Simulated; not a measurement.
# Se4Tl2In2, PBE with spin-orbit coupling: a self-consistent calculation at fixed positions

Program: an electronic-structure code (development build), plane waves with its own PAW datasets. The cell is a known structure type with other elements put in, at an estimated volume. It was generated, and needn't be a real material.

## Input

Lengths are in Å, energies in eV and positions fractional. Keys for the starting density, mixing and convergence are left out.

```yaml
crystal:
  lattice:
    - [3.933572, 0.0, 0.0]
    - [-1.966786, 3.406576, 0.0]
    - [0.0, 0.0, 15.282388]
  atoms:
    - { symbol: Se, position: [0.3333, 0.6667, 0.595] }
    - { symbol: Se, position: [0.6666, 0.3333, 0.095] }
    - { symbol: Se, position: [0.3333, 0.6667, 0.905] }
    - { symbol: Se, position: [0.6667, 0.3334, 0.405] }
    - { symbol: Tl, position: [0.3333, 0.6667, 0.25] }
    - { symbol: Tl, position: [0.6666, 0.3333, 0.75] }
    - { symbol: In, position: [0.0, 0.0, 0.0] }
    - { symbol: In, position: [0.0, 0.0, 0.5] }
kpoints:
  mp_grid: { grid: [5, 5, 2], shift: [0.0, 0.0, 0.5] }
magnetization:
  noncollinear: true
  spin_orbit: true
scf:
  occupations: { method: fermi_dirac }
hamiltonian:
  pseudopotentials: { kind: paw_fr }
  xc: pbe
basis:
  ecutwfc: 420
```

## Result

- Free energy: -56039.7407 eV per cell, -7004.9676 eV per atom (its zero depends on the PAW datasets)
- Energy extrapolated to zero smearing: -56039.7374 eV per cell
- Valence electrons: 116
- k-points at the start of the run: 25
- Spin: spinor wavefunctions, with every site's spin moment under 0.01 μB

Electrons near each atom are the smooth valence density's integral over a sphere (radii in Å: Se 1.40, Tl 1.40, In 1.40). The spheres may overlap, only waves up to 11 Å⁻¹ are summed, and the values aren't ionic charges.

| Atom | Electrons |
|---|---|
| Se 1 | 15.06 |
| Se 2 | 15.06 |
| Se 3 | 15.06 |
| Se 4 | 15.06 |
| Tl 5 | 11.19 |
| Tl 6 | 11.19 |
| In 7 | 11.50 |
| In 8 | 11.50 |

Long-wave Fourier components of the smooth valence density, as the integral over the cell of the density times exp(-iG·r), in electrons:

| h k l | d, Å | Re | Im |
|---|---|---|---|
| 0 0 2 | 7.641 | 22.3 | 0.00 |
| 0 0 4 | 3.821 | -1.39 | 0.00 |
| 0 1 0 | 3.407 | -14.8 | 0.00 |
| 1 0 0 | 3.407 | -14.8 | -0.01 |
| 1 -1 0 | 3.407 | -14.8 | -0.01 |
| 0 1 1 | 3.325 | -9.41 | 0.00 |
| 0 1 -1 | 3.325 | 9.42 | -0.01 |
| 1 0 1 | 3.325 | 9.41 | 0.00 |
| 1 0 -1 | 3.325 | -9.42 | 0.00 |
| 1 -1 1 | 3.325 | -9.41 | 0.00 |
| 1 -1 -1 | 3.325 | 9.41 | 0.00 |
| 0 1 2 | 3.111 | 14.5 | 0.00 |
| 0 1 -2 | 3.111 | 14.5 | 0.01 |
| 1 0 2 | 3.111 | 14.5 | 0.01 |

This state isn't known to be the ground state.
